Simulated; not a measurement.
# Pd4Sb4Se4, a composed functional: a self-consistent calculation at fixed positions

Program: an electronic-structure code (development build), plane waves with its own PAW datasets. The cell is a crystal's, with a point defect. It was generated, and needn't be a real material.

## Input

Lengths are in Å, energies in eV and positions fractional. Keys for the starting density, mixing and convergence are left out.

```yaml
crystal:
  lattice:
    - [6.359233, -0.021287, -0.071551]
    - [-0.021287, 6.096189, 0.020813]
    - [-0.071551, 0.020813, 6.235882]
  atoms:
    - { symbol: Pd, position: [0.236373, 0.781557, 0.20556] }
    - { symbol: Pd, position: [0.216455, 0.231953, 0.725888] }
    - { symbol: Pd, position: [0.758858, 0.769704, 0.737224] }
    - { symbol: Sb, position: [0.740583, 0.262266, 0.321082] }
    - { symbol: Sb, position: [0.132629, 0.158799, 0.171711] }
    - { symbol: Sb, position: [0.314794, 0.897997, 0.639136] }
    - { symbol: Pd, position: [0.587241, 0.355424, 0.851375] }
    - { symbol: Sb, position: [0.862644, 0.626056, 0.333118] }
    - { symbol: Se, position: [0.647321, 0.83447, 0.111065] }
    - { symbol: Se, position: [0.868333, 0.093054, 0.61199] }
    - { symbol: Se, position: [0.131469, 0.631766, 0.840219] }
    - { symbol: Se, position: [0.324848, 0.346872, 0.381068] }
kpoints:
  mp_grid: { grid: [3, 3, 3], shift: [0.5, 0.5, 0.0] }
magnetization:
  spin_polarized: false
scf:
  occupations: { method: cold, width: 0.1075 }
  lower_state_search: "off"
hamiltonian:
  pseudopotentials: { kind: paw }
  xc: { exchange: { b88: 0.36, slater: 0.64 }, correlation: pbe }
total_charge: -2
basis:
  ecutwfc: 420
```

## Result

- Free energy: -74436.2783 eV per cell, -6203.0232 eV per atom (its zero depends on the PAW datasets)
- Energy extrapolated to zero smearing: -74436.2804 eV per cell
- Valence electrons: 198
- k-points at the start of the run: 14
- Spin: not polarised

Electrons near each atom are the smooth valence density's integral over a sphere (radii in Å: Pd 1.40, Sb 1.40, Se 1.40). The spheres may overlap, only waves up to 11 Å⁻¹ are summed, and the values aren't ionic charges.

| Atom | Electrons |
|---|---|
| Pd 1 | 17.56 |
| Pd 2 | 17.95 |
| Pd 3 | 17.62 |
| Sb 4 | 13.76 |
| Sb 5 | 13.78 |
| Sb 6 | 13.61 |
| Pd 7 | 17.20 |
| Sb 8 | 13.65 |
| Se 9 | 15.30 |
| Se 10 | 15.72 |
| Se 11 | 15.31 |
| Se 12 | 15.70 |

Long-wave Fourier components of the smooth valence density, as its integral over the cell times exp(-iG·r), in electrons:

| h k l | d, Å | Re | Im |
|---|---|---|---|
| 1 0 0 | 6.358 | 7.39 | -7.35 |
| 0 0 1 | 6.235 | -6.63 | 7.61 |
| 0 1 0 | 6.096 | 5.63 | -0.48 |
| 1 0 -1 | 4.503 | -6.67 | 0.25 |
| 1 -1 0 | 4.415 | 14.8 | -6.12 |
| 1 0 1 | 4.402 | -9.73 | -1.99 |
| 1 1 0 | 4.386 | -5.60 | 4.69 |
| 0 1 1 | 4.373 | -3.45 | 20.3 |
| 0 1 -1 | 4.344 | -8.53 | 14.2 |
| 1 -1 -1 | 3.639 | -5.28 | -13.6 |
| 1 1 -1 | 3.606 | 9.43 | 4.65 |
| 1 1 1 | 3.569 | -12.3 | -3.86 |
| 1 -1 1 | 3.569 | -3.64 | 10.9 |
| 2 0 0 | 3.179 | -59.0 | -12.7 |

This state isn't known to be the ground state.
